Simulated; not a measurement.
# As2Te2C8, PBE: a self-consistent calculation at fixed positions

Program: an electronic-structure code (development build), plane waves with its own PAW datasets. The cell is a known structure type with other elements put in, then strained and with its atoms displaced. It was generated, and needn't be a real material.

## Input

Lengths are in Å, energies in eV and positions fractional. Keys for the starting density, mixing and convergence are left out.

```yaml
crystal:
  lattice:
    - [4.782561, -0.205854, 0.039345]
    - [-0.297359, 7.196943, -0.099357]
    - [-0.284354, -0.061886, 5.484132]
  atoms:
    - { symbol: As, position: [0.707646, 0.253417, 0.119186] }
    - { symbol: As, position: [0.267191, 0.725175, 0.887328] }
    - { symbol: Te, position: [0.21004, 0.250217, 0.660196] }
    - { symbol: Te, position: [0.775535, 0.76096, 0.359413] }
    - { symbol: C, position: [0.814768, 0.243208, 0.832105] }
    - { symbol: C, position: [0.169701, 0.732566, 0.20893] }
    - { symbol: C, position: [0.390527, 0.230526, 0.049727] }
    - { symbol: C, position: [0.608799, 0.731966, 0.955292] }
    - { symbol: C, position: [0.818531, 0.056904, 0.30323] }
    - { symbol: C, position: [0.130823, 0.545634, 0.717519] }
    - { symbol: C, position: [0.168146, 0.899712, 0.704036] }
    - { symbol: C, position: [0.791761, 0.45965, 0.263571] }
kpoints:
  mp_grid: { grid: [4, 3, 4], shift: [0.0, 0.5, 0.5] }
magnetization:
  spin_polarized: false
scf:
  occupations: { method: fermi_dirac, width: 0.115 }
  lower_state_search: "off"
hamiltonian:
  pseudopotentials: { kind: paw }
  xc: pbe
basis:
  ecutwfc: 420
```

## Result

- Free energy: -25638.7659 eV per cell, -2136.5638 eV per atom (its zero depends on the PAW datasets)
- Energy extrapolated to zero smearing: -25638.5564 eV per cell
- Valence electrons: 94
- k-points at the start of the run: 24
- Spin: not polarised

Electrons near each atom are the smooth valence density's integral over a sphere (radii in Å: As 1.40, Te 1.40, C 1.06). The spheres may overlap, only waves up to 11 Å⁻¹ are summed, and the values aren't ionic charges.

| Atom | Electrons |
|---|---|
| As 1 | 16.58 |
| As 2 | 16.32 |
| Te 3 | 14.00 |
| Te 4 | 14.14 |
| C 5 | 3.82 |
| C 6 | 3.60 |
| C 7 | 4.10 |
| C 8 | 3.78 |
| C 9 | 3.58 |
| C 10 | 3.85 |
| C 11 | 3.63 |
| C 12 | 3.76 |

Long-wave Fourier components of the smooth valence density, as its integral over the cell times exp(-iG·r), in electrons:

| h k l | d, Å | Re | Im |
|---|---|---|---|
| 0 1 0 | 7.176 | -2.34 | 0.77 |
| 0 0 1 | 5.485 | 9.94 | 0.13 |
| 1 0 0 | 4.765 | 4.30 | 0.88 |
| 0 1 -1 | 4.415 | -5.73 | -0.27 |
| 0 1 1 | 4.303 | -0.20 | -3.69 |
| 1 -1 0 | 4.136 | -5.72 | 0.15 |
| 1 1 0 | 3.822 | 5.52 | 3.79 |
| 1 0 -1 | 3.680 | -45.2 | -4.25 |
| 0 2 0 | 3.588 | -45.6 | -2.94 |
| 1 0 1 | 3.519 | 24.4 | 2.20 |
| 1 -1 -1 | 3.341 | -16.4 | -0.80 |
| 1 -1 1 | 3.265 | -32.7 | -1.40 |
| 1 1 -1 | 3.213 | 17.7 | 2.25 |
| 1 1 1 | 3.064 | 29.3 | 0.13 |

This state isn't known to be the ground state.
